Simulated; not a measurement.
# Pd2Tl4Na2N2O6, PBEsol: a self-consistent calculation at fixed positions

Program: an electronic-structure code (development build), plane waves with its own PAW datasets. The cell is a stack of two films. It was generated, and needn't be a real material.

## Input

Lengths are in Å, energies in eV and positions fractional. Keys for the starting density, mixing and convergence are left out.

```yaml
crystal:
  lattice:
    - [6.157996, 0.035852, 0.058834]
    - [-1.795855, 4.949883, 0.041277]
    - [0.091653, 0.108726, 8.905416]
  atoms:
    - { symbol: Pd, position: [0.559772, 0.388674, 0.119259] }
    - { symbol: Pd, position: [0.358714, 0.586271, 0.353478] }
    - { symbol: Tl, position: [0.426498, 0.846668, 0.082587] }
    - { symbol: Tl, position: [0.022067, 0.238876, 0.162896] }
    - { symbol: Tl, position: [0.497887, 0.145966, 0.385851] }
    - { symbol: Tl, position: [0.875978, 0.713436, 0.316808] }
    - { symbol: Na, position: [0.666201, 0.764737, 0.811597] }
    - { symbol: Na, position: [0.073783, 0.462748, 0.586623] }
    - { symbol: "N", position: [0.371754, 0.105056, 0.703387] }
    - { symbol: "N", position: [0.965237, 0.418123, 0.919755] }
    - { symbol: O, position: [0.373427, 0.370749, 0.700226] }
    - { symbol: O, position: [0.426756, 0.035017, 0.805452] }
    - { symbol: O, position: [0.348754, 0.971347, 0.581085] }
    - { symbol: O, position: [0.943616, 0.155852, 0.919475] }
    - { symbol: O, position: [0.923135, 0.525266, 0.822681] }
    - { symbol: O, position: [0.807855, 0.98261, 0.577984] }
kpoints:
  mp_grid: { grid: [3, 4, 2], shift: [0.0, 0.5, 0.5] }
magnetization:
  spin_polarized: false
scf:
  occupations: { method: fermi_dirac, width: 0.0133 }
  lower_state_search: "off"
hamiltonian:
  pseudopotentials: { kind: paw }
  xc: pbesol
basis:
  ecutwfc: 420
```

## Result

- Free energy: -66055.9776 eV per cell, -4128.4986 eV per atom (its zero depends on the PAW datasets)
- Energy extrapolated to zero smearing: -66055.9765 eV per cell
- Valence electrons: 152
- k-points at the start of the run: 12
- Spin: not polarised

Electrons near each atom are the smooth valence density's integral over a sphere (radii in Å: Pd 1.40, Tl 1.40, Na 1.40, N 1.02, O 0.95). The spheres may overlap, only waves up to 11 Å⁻¹ are summed, and the values aren't ionic charges.

| Atom | Electrons |
|---|---|
| Pd 1 | 17.29 |
| Pd 2 | 17.29 |
| Tl 3 | 11.36 |
| Tl 4 | 11.35 |
| Tl 5 | 11.50 |
| Tl 6 | 11.27 |
| Na 7 | 8.38 |
| Na 8 | 8.38 |
| N 9 | 7.01 |
| N 10 | 6.39 |
| O 11 | 5.72 |
| O 12 | 6.41 |
| O 13 | 5.98 |
| O 14 | 5.82 |
| O 15 | 6.29 |
| O 16 | 5.35 |

Long-wave Fourier components of the smooth valence density, as its integral over the cell times exp(-iG·r), in electrons:

| h k l | d, Å | Re | Im |
|---|---|---|---|
| 0 0 1 | 8.902 | 1.05 | -16.4 |
| 1 0 0 | 5.799 | -22.3 | -5.18 |
| 0 1 0 | 4.959 | -11.7 | -7.57 |
| 1 0 1 | 4.920 | -1.11 | 23.8 |
| 1 0 -1 | 4.801 | 3.56 | 2.63 |
| 1 -1 0 | 4.611 | -4.68 | 6.42 |
| 0 0 2 | 4.451 | -13.4 | -1.13 |
| 0 1 1 | 4.377 | -1.19 | 5.42 |
| 0 1 -1 | 4.289 | -3.63 | -22.0 |
| 1 -1 -1 | 4.096 | 1.48 | 6.03 |
| 1 -1 1 | 4.093 | 1.28 | -6.79 |
| 1 0 2 | 3.578 | -2.18 | 1.90 |
| 1 0 -2 | 3.486 | 9.66 | -3.95 |
| 0 1 2 | 3.353 | -11.6 | -8.07 |

This state isn't known to be the ground state.
